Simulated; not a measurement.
# Nb2Cu4Se8K2, r2SCAN: a self-consistent calculation at fixed positions

Program: an electronic-structure code (development build), plane waves with its own PAW datasets. The cell is a slab in vacuum. It was generated, and needn't be a real material.

## Input

Lengths are in Å, energies in eV and positions fractional. Keys for the starting density, mixing and convergence are left out.

```yaml
crystal:
  lattice:
    - [7.88113, 0.0, 0.0]
    - [-0.354189, -12.680924, 0.0]
    - [0.0, 0.0, 11.593312]
  atoms:
    - { symbol: Nb, position: [0.736921, 0.007229, 0.257683] }
    - { symbol: Nb, position: [0.2334, 0.238261, 0.017869] }
    - { symbol: Cu, position: [0.994891, 0.127043, 0.149798] }
    - { symbol: Cu, position: [0.504283, 0.123968, 0.138743] }
    - { symbol: Se, position: [0.75578, 0.035215, 0.047464] }
    - { symbol: Se, position: [0.252448, 0.035759, 0.047532] }
    - { symbol: K, position: [0.764649, 0.549429, 0.232105] }
    - { symbol: K, position: [0.246647, 0.834153, 0.243459] }
    - { symbol: Se, position: [0.721199, 0.820845, 0.282868] }
    - { symbol: Se, position: [0.244228, 0.569315, 0.17336] }
    - { symbol: Cu, position: [0.733008, 0.845709, 0.074552] }
    - { symbol: Cu, position: [0.227317, 0.388115, 0.208407] }
    - { symbol: Se, position: [0.015281, 0.0823, 0.354132] }
    - { symbol: Se, position: [0.97605, 0.31249, 0.113836] }
    - { symbol: Se, position: [0.473175, 0.077016, 0.356538] }
    - { symbol: Se, position: [0.505477, 0.317169, 0.11639] }
kpoints:
  mp_grid: { grid: [3, 2, 1], shift: [0.5, 0.0, 0.0] }
magnetization:
  spin_polarized: false
scf:
  occupations: { method: fermi_dirac }
  lower_state_search: "off"
hamiltonian:
  pseudopotentials: { kind: paw }
  xc: r2scan
basis:
  ecutwfc: 500
```

## Result

- Free energy: -82566.6457 eV per cell, -5160.4154 eV per atom (its zero depends on the PAW datasets)
- Energy extrapolated to zero smearing: -82566.5110 eV per cell
- Valence electrons: 248
- k-points at the start of the run: 4
- Spin: not polarised

Electrons near each atom are the smooth valence density's integral over a sphere (radii in Å: Nb 1.40, Cu 1.40, Se 1.40, K 1.40). The spheres may overlap, only waves up to 11 Å⁻¹ are summed, and the values aren't ionic charges.

| Atom | Electrons |
|---|---|
| Nb 1 | 11.30 |
| Nb 2 | 11.11 |
| Cu 3 | 18.61 |
| Cu 4 | 18.52 |
| Se 5 | 15.18 |
| Se 6 | 15.00 |
| K 7 | 7.77 |
| K 8 | 7.78 |
| Se 9 | 15.14 |
| Se 10 | 14.91 |
| Cu 11 | 18.24 |
| Cu 12 | 18.39 |
| Se 13 | 14.95 |
| Se 14 | 15.08 |
| Se 15 | 14.94 |
| Se 16 | 14.98 |

Long-wave Fourier components of the smooth valence density, as its integral over the cell times exp(-iG·r), in electrons:

| h k l | d, Å | Re | Im |
|---|---|---|---|
| 0 1 0 | 12.681 | 70.3 | -56.1 |
| 0 0 1 | 11.593 | 95.0 | -170 |
| 0 1 1 | 8.556 | -14.3 | -70.3 |
| 0 1 -1 | 8.556 | 46.3 | 0.95 |
| 1 0 0 | 7.878 | -0.13 | -0.56 |
| 1 -1 0 | 6.777 | 31.8 | 45.8 |
| 1 1 0 | 6.610 | -42.9 | 31.8 |
| 1 0 1 | 6.516 | 1.37 | -4.79 |
| 1 0 -1 | 6.516 | -0.50 | -4.07 |
| 0 2 0 | 6.340 | 21.5 | -18.0 |
| 1 -1 1 | 5.851 | 52.9 | 2.23 |
| 1 -1 -1 | 5.851 | -21.5 | 34.1 |
| 0 0 2 | 5.797 | -29.1 | -83.2 |
| 1 1 1 | 5.742 | 8.34 | 39.5 |

This state isn't known to be the ground state.
